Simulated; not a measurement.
# GdZr7O16, r2SCAN: a self-consistent calculation at fixed positions

Program: an electronic-structure code (development build), plane waves with its own PAW datasets. The cell is a crystal's, with a point defect. It was generated, and needn't be a real material.

## Input

Lengths are in Å, energies in eV and positions fractional. Keys for the starting density, mixing and convergence are left out.

```yaml
crystal:
  lattice:
    - [0.0, 5.0466331, 5.0466331]
    - [5.0466331, 0.0, 5.0466331]
    - [5.0466331, 5.0466331, 0.0]
  atoms:
    - { symbol: Gd, position: [0.0, 0.0, 0.0], spin: 7.0 }
    - { symbol: Zr, position: [0.0, 0.0, 0.5] }
    - { symbol: Zr, position: [0.0, 0.5, 0.0] }
    - { symbol: Zr, position: [0.0, 0.5, 0.5] }
    - { symbol: Zr, position: [0.5, 0.0, 0.0] }
    - { symbol: Zr, position: [0.5, 0.0, 0.5] }
    - { symbol: Zr, position: [0.5, 0.5, 0.0] }
    - { symbol: Zr, position: [0.5, 0.5, 0.5] }
    - { symbol: O, position: [0.13107723, 0.13107723, 0.13107723] }
    - { symbol: O, position: [0.13107723, 0.13107723, 0.60676831] }
    - { symbol: O, position: [0.13107723, 0.60676831, 0.13107723] }
    - { symbol: O, position: [0.125, 0.625, 0.625] }
    - { symbol: O, position: [0.60676831, 0.13107723, 0.13107723] }
    - { symbol: O, position: [0.625, 0.125, 0.625] }
    - { symbol: O, position: [0.625, 0.625, 0.125] }
    - { symbol: O, position: [0.625, 0.625, 0.625] }
    - { symbol: O, position: [0.375, 0.375, 0.375] }
    - { symbol: O, position: [0.375, 0.375, 0.875] }
    - { symbol: O, position: [0.375, 0.875, 0.375] }
    - { symbol: O, position: [0.39323169, 0.86892277, 0.86892277] }
    - { symbol: O, position: [0.875, 0.375, 0.375] }
    - { symbol: O, position: [0.86892277, 0.39323169, 0.86892277] }
    - { symbol: O, position: [0.86892277, 0.86892277, 0.39323169] }
    - { symbol: O, position: [0.86892277, 0.86892277, 0.86892277] }
kpoints:
  mp_grid: { grid: [3, 3, 3], shift: [0.0, 0.0, 0.0] }
magnetization:
  spin_polarized: true
scf:
  occupations: { method: fermi_dirac }
hamiltonian:
  pseudopotentials: { kind: paw }
  xc: r2scan
basis:
  ecutwfc: 500
total_charge: -1
```

## Result

- Free energy: -47839.9178 eV per cell, -1993.3299 eV per atom (its zero depends on the PAW datasets)
- Energy extrapolated to zero smearing: -47839.9178 eV per cell
- Valence electrons: 199
- k-points at the start of the run: 4
- Spin: collinear
- Total spin moment of the cell: about 7.0 μB

Electrons near each atom are the smooth valence density's integral over a sphere (radii in Å: Gd 1.40, Zr 1.40, O 0.95). The spheres may overlap, only waves up to 11 Å⁻¹ are summed, and the values aren't ionic charges. The spin moments are the program's own, from other spheres that don't overlap.

| Atom | Electrons | Spin moment, μB |
|---|---|---|
| Gd 1 | 16.06 | 6.83 |
| Zr 2 | 10.32 | 0.00 |
| Zr 3 | 10.32 | 0.00 |
| Zr 4 | 10.32 | 0.00 |
| Zr 5 | 10.32 | 0.00 |
| Zr 6 | 10.32 | 0.00 |
| Zr 7 | 10.32 | 0.00 |
| Zr 8 | 10.26 | 0.00 |
| O 9 | 5.88 | 0.00 |
| O 10 | 5.88 | 0.00 |
| O 11 | 5.88 | 0.00 |
| O 12 | 5.88 | 0.00 |
| O 13 | 5.88 | 0.00 |
| O 14 | 5.88 | 0.00 |
| O 15 | 5.88 | 0.00 |
| O 16 | 5.88 | 0.00 |
| O 17 | 5.88 | 0.00 |
| O 18 | 5.88 | 0.00 |
| O 19 | 5.88 | 0.00 |
| O 20 | 5.88 | 0.00 |
| O 21 | 5.88 | 0.00 |
| O 22 | 5.88 | 0.00 |
| O 23 | 5.88 | 0.00 |
| O 24 | 5.88 | 0.00 |

Long-wave Fourier components of the smooth valence density, as its integral over the cell times exp(-iG·r), in electrons:

| h k l | d, Å | Re | Im |
|---|---|---|---|
| 0 0 1 | 5.827 | 3.82 | 0.00 |
| 0 1 0 | 5.827 | 3.82 | 0.00 |
| 1 0 0 | 5.827 | 3.82 | 0.00 |
| 1 1 1 | 5.827 | 3.82 | 0.00 |
| 0 1 1 | 5.047 | 2.08 | 0.00 |
| 1 0 1 | 5.047 | 2.08 | 0.00 |
| 1 1 0 | 5.047 | 2.08 | 0.00 |
| 0 1 -1 | 3.568 | 5.32 | 0.00 |
| 1 0 -1 | 3.568 | 5.32 | 0.00 |
| 1 1 2 | 3.568 | 5.32 | 0.00 |
| 1 -1 0 | 3.568 | 5.32 | 0.00 |
| 1 2 1 | 3.568 | 5.32 | 0.00 |
| 2 1 1 | 3.568 | 5.32 | 0.00 |
| 0 1 2 | 3.043 | 4.37 | 0.00 |

This state isn't known to be the ground state.
